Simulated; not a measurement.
# Sn4Pd4Gd4, PBE: a self-consistent calculation at fixed positions

Program: an electronic-structure code (development build), plane waves with its own PAW datasets. The cell is strained, with displaced atoms. It was generated, and needn't be a real material.

## Input

Lengths are in Å, energies in eV and positions fractional. Keys for the starting density, mixing and convergence are left out.

```yaml
crystal:
  lattice:
    - [7.27399, -0.008275, -0.168604]
    - [-0.005257, 4.571053, 0.028552]
    - [-0.1842, 0.049105, 8.09151]
  atoms:
    - { symbol: Sn, position: [0.285761, 0.240821, 0.415135] }
    - { symbol: Sn, position: [0.217838, 0.753909, 0.881487] }
    - { symbol: Sn, position: [0.789713, 0.244907, 0.060274] }
    - { symbol: Sn, position: [0.70948, 0.727807, 0.611958] }
    - { symbol: Pd, position: [0.206515, 0.300784, 0.061343] }
    - { symbol: Pd, position: [0.28909, 0.730811, 0.554464] }
    - { symbol: Pd, position: [0.718832, 0.21788, 0.416944] }
    - { symbol: Pd, position: [0.776789, 0.750523, 0.902892] }
    - { symbol: Gd, position: [0.995805, 0.271066, 0.698136] }
    - { symbol: Gd, position: [0.465541, 0.670359, 0.236868] }
    - { symbol: Gd, position: [0.475643, 0.286648, 0.754192] }
    - { symbol: Gd, position: [0.029656, 0.689388, 0.291177] }
kpoints:
  mp_grid: { grid: [3, 4, 3], shift: [0.0, 0.0, 0.0] }
magnetization:
  spin_polarized: false
scf:
  occupations: { method: fermi_dirac }
  lower_state_search: "off"
hamiltonian:
  pseudopotentials: { kind: paw }
  xc: pbe
basis:
  ecutwfc: 420
```

## Result

- Free energy: -89296.9205 eV per cell, -7441.4100 eV per atom (its zero depends on the PAW datasets)
- Energy extrapolated to zero smearing: -89295.2423 eV per cell
- Valence electrons: 200
- k-points at the start of the run: 19
- Spin: not polarised

Electrons near each atom are the smooth valence density's integral over a sphere (radii in Å: Sn 1.40, Pd 1.40, Gd 1.40). The spheres may overlap, only waves up to 11 Å⁻¹ are summed, and the values aren't ionic charges.

| Atom | Electrons |
|---|---|
| Sn 1 | 12.64 |
| Sn 2 | 12.44 |
| Sn 3 | 12.34 |
| Sn 4 | 12.55 |
| Pd 5 | 17.37 |
| Pd 6 | 17.58 |
| Pd 7 | 17.26 |
| Pd 8 | 17.48 |
| Gd 9 | 15.90 |
| Gd 10 | 15.93 |
| Gd 11 | 15.95 |
| Gd 12 | 15.91 |

Long-wave Fourier components of the smooth valence density, as its integral over the cell times exp(-iG·r), in electrons:

| h k l | d, Å | Re | Im |
|---|---|---|---|
| 0 0 1 | 8.085 | -8.22 | 6.04 |
| 1 0 0 | 7.268 | -0.07 | -8.13 |
| 1 0 -1 | 5.533 | 18.0 | 3.37 |
| 1 0 1 | 5.286 | 4.14 | 2.99 |
| 0 1 0 | 4.571 | -20.5 | -1.41 |
| 0 0 2 | 4.042 | 0.26 | 5.87 |
| 0 1 1 | 4.000 | -1.78 | 3.56 |
| 0 1 -1 | 3.958 | -3.46 | -6.07 |
| 1 -1 0 | 3.873 | -1.92 | 11.6 |
| 1 1 0 | 3.866 | 5.07 | 7.03 |
| 2 0 0 | 3.634 | -35.7 | 3.97 |
| 1 0 -2 | 3.604 | 10.6 | 0.93 |
| 1 -1 -1 | 3.541 | 12.0 | -7.66 |
| 1 1 -1 | 3.507 | -19.1 | 8.65 |

This state isn't known to be the ground state.
